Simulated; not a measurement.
# Bi4O4Br4, BLYP: a self-consistent calculation at fixed positions

Program: an electronic-structure code (development build), plane waves with its own PAW datasets. The cell is a slab in vacuum. It was generated, and needn't be a real material.

## Input

Lengths are in Å, energies in eV and positions fractional. Keys for the starting density, mixing and convergence are left out.

```yaml
crystal:
  lattice:
    - [4.031317, 0.0, 0.0]
    - [0.081368, 3.962123, 0.0]
    - [0.0, 0.0, 31.76223978]
  atoms:
    - { symbol: Bi, position: [0.041769, 0.619972, 0.47108959] }
    - { symbol: Bi, position: [0.084348, 0.750773, 0.73238663] }
    - { symbol: Bi, position: [0.518136, 0.071525, 0.39607337] }
    - { symbol: Bi, position: [0.588809, 0.195842, 0.65435591] }
    - { symbol: O, position: [0.066944, 0.087522, 0.43318922] }
    - { symbol: O, position: [0.043774, 0.26957, 0.69611232] }
    - { symbol: O, position: [0.550275, 0.593053, 0.42973494] }
    - { symbol: O, position: [0.50978, 0.780686, 0.6937294] }
    - { symbol: Br, position: [0.975046, 0.538666, 0.34543587] }
    - { symbol: Br, position: [0.081216, 0.663948, 0.60362855] }
    - { symbol: Br, position: [0.526703, 0.020461, 0.26761337] }
    - { symbol: Br, position: [0.531467, 0.187413, 0.52364777] }
kpoints:
  mp_grid: { grid: [5, 5, 1], shift: [0.5, 0.0, 0.0] }
magnetization:
  spin_polarized: false
scf:
  occupations: { method: gaussian, width: 0.1638 }
  lower_state_search: "off"
hamiltonian:
  pseudopotentials: { kind: paw }
  xc: blyp
efield:
  axis: 3
  dipole_correction: true
basis:
  ecutwfc: 420
```

## Result

- Free energy: -63156.5797 eV per cell, -5263.0483 eV per atom (its zero depends on the PAW datasets)
- Energy extrapolated to zero smearing: -63156.5137 eV per cell
- Valence electrons: 112
- k-points at the start of the run: 13
- Spin: not polarised

Electrons near each atom are the smooth valence density's integral over a sphere (radii in Å: Bi 1.40, O 0.95, Br 1.40). The spheres may overlap, only waves up to 11 Å⁻¹ are summed, and the values aren't ionic charges.

| Atom | Electrons |
|---|---|
| Bi 1 | 12.59 |
| Bi 2 | 12.77 |
| Bi 3 | 12.69 |
| Bi 4 | 12.64 |
| O 5 | 5.70 |
| O 6 | 5.64 |
| O 7 | 5.68 |
| O 8 | 5.71 |
| Br 9 | 6.04 |
| Br 10 | 6.04 |
| Br 11 | 5.73 |
| Br 12 | 6.08 |

Long-wave Fourier components of the smooth valence density, as the integral over the cell of the density times exp(-iG·r), in electrons:

| h k l | d, Å | Re | Im |
|---|---|---|---|
| 0 0 1 | 31.762 | -68.5 | 14.2 |
| 0 0 2 | 15.881 | -4.25 | 3.10 |
| 0 0 3 | 10.587 | 23.4 | -33.8 |
| 0 0 4 | 7.941 | 1.90 | 39.5 |
| 0 0 5 | 6.352 | -10.9 | -17.1 |
| 0 0 6 | 5.294 | -5.53 | -3.29 |
| 0 0 7 | 4.537 | 11.4 | 4.97 |
| 1 0 0 | 4.030 | -0.85 | -2.70 |
| 1 0 1 | 3.998 | 5.92 | 8.55 |
| 1 0 -1 | 3.998 | -2.42 | -7.76 |
| 0 0 8 | 3.970 | 0.62 | 0.48 |
| 0 1 0 | 3.962 | 4.86 | 3.45 |
| 0 1 1 | 3.932 | -4.86 | -1.46 |
| 0 1 -1 | 3.932 | 4.72 | 4.01 |

This state isn't known to be the ground state.
